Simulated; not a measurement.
# Co2Sb2S2Ba2Cl2B2F8, PBE: a self-consistent calculation at fixed positions

Program: an electronic-structure code (development build), plane waves with its own PAW datasets. The cell is a stack of two films. It was generated, and needn't be a real material.

## Input

Lengths are in Å, energies in eV and positions fractional. Keys for the starting density, mixing and convergence are left out.

```yaml
crystal:
  lattice:
    - [5.680201, 0.000773, 0.001321]
    - [-0.00067, -4.919725, -0.000937]
    - [0.00321, 0.002626, 13.81082]
  atoms:
    - { symbol: Co, position: [0.619448, 0.831941, 0.065333] }
    - { symbol: Co, position: [0.138301, 0.256122, 0.219675] }
    - { symbol: Sb, position: [0.017951, 0.563324, 0.071111] }
    - { symbol: Sb, position: [0.502782, 0.502908, 0.21527] }
    - { symbol: S, position: [0.279518, 0.987068, 0.071643] }
    - { symbol: S, position: [0.760813, 0.099131, 0.211311] }
    - { symbol: Ba, position: [0.838751, 0.123487, 0.534065] }
    - { symbol: Ba, position: [0.341019, 0.620994, 0.919624] }
    - { symbol: Cl, position: [0.335267, 0.107184, 0.413183] }
    - { symbol: Cl, position: [0.836582, 0.615497, 0.393117] }
    - { symbol: B, position: [0.343276, 0.536445, 0.634866] }
    - { symbol: B, position: [0.852149, 0.072509, 0.806211] }
    - { symbol: F, position: [0.335345, 0.258057, 0.633517] }
    - { symbol: F, position: [0.835244, 0.744302, 0.813777] }
    - { symbol: F, position: [0.107549, 0.607369, 0.593374] }
    - { symbol: F, position: [0.043041, 0.094341, 0.855711] }
    - { symbol: F, position: [0.549256, 0.610277, 0.600802] }
    - { symbol: F, position: [0.615037, 0.120099, 0.856164] }
    - { symbol: F, position: [0.341326, 0.620326, 0.727471] }
    - { symbol: F, position: [0.816981, 0.117624, 0.715359] }
kpoints:
  mp_grid: { grid: [3, 4, 2], shift: [0.5, 0.5, 0.0] }
magnetization:
  spin_polarized: false
scf:
  occupations: { method: fermi_dirac }
  lower_state_search: "off"
hamiltonian:
  pseudopotentials: { kind: paw }
  xc: pbe
basis:
  ecutwfc: 420
```

## Result

- Free energy: -45875.4673 eV per cell, -2293.7734 eV per atom (its zero depends on the PAW datasets)
- Energy extrapolated to zero smearing: -45875.3116 eV per cell
- Valence electrons: 172
- k-points at the start of the run: 12
- Spin: not polarised

Electrons near each atom are the smooth valence density's integral over a sphere (radii in Å: Co 1.39, Sb 1.40, S 1.32, Ba 1.40, Cl 1.28, B 1.15, F 0.96). The spheres may overlap, only waves up to 11 Å⁻¹ are summed, and the values aren't ionic charges.

| Atom | Electrons |
|---|---|
| Co 1 | 16.78 |
| Co 2 | 16.49 |
| Sb 3 | 13.19 |
| Sb 4 | 13.01 |
| S 5 | 5.52 |
| S 6 | 5.28 |
| Ba 7 | 7.29 |
| Ba 8 | 7.47 |
| Cl 9 | 6.15 |
| Cl 10 | 6.16 |
| B 11 | 6.64 |
| B 12 | 6.13 |
| F 13 | 6.87 |
| F 14 | 6.74 |
| F 15 | 6.78 |
| F 16 | 6.90 |
| F 17 | 6.90 |
| F 18 | 6.76 |
| F 19 | 6.90 |
| F 20 | 6.92 |

Long-wave Fourier components of the smooth valence density, as its integral over the cell times exp(-iG·r), in electrons:

| h k l | d, Å | Re | Im |
|---|---|---|---|
| 0 0 1 | 13.811 | 21.0 | -4.14 |
| 0 0 2 | 6.905 | -12.0 | -31.8 |
| 1 0 0 | 5.680 | -2.59 | -1.57 |
| 1 0 1 | 5.254 | -6.64 | 4.14 |
| 1 0 -1 | 5.252 | 4.87 | 3.38 |
| 0 1 0 | 4.920 | -8.76 | 1.01 |
| 0 1 -1 | 4.635 | 15.7 | 6.38 |
| 0 1 1 | 4.634 | -3.08 | 25.1 |
| 0 0 3 | 4.604 | -13.8 | 2.51 |
| 1 0 2 | 4.388 | -9.11 | 11.6 |
| 1 0 -2 | 4.386 | 7.51 | -1.69 |
| 0 1 -2 | 4.008 | -1.07 | 6.72 |
| 0 1 2 | 4.006 | 10.2 | 43.4 |
| 1 -1 0 | 3.719 | 18.0 | 32.1 |

This state isn't known to be the ground state.
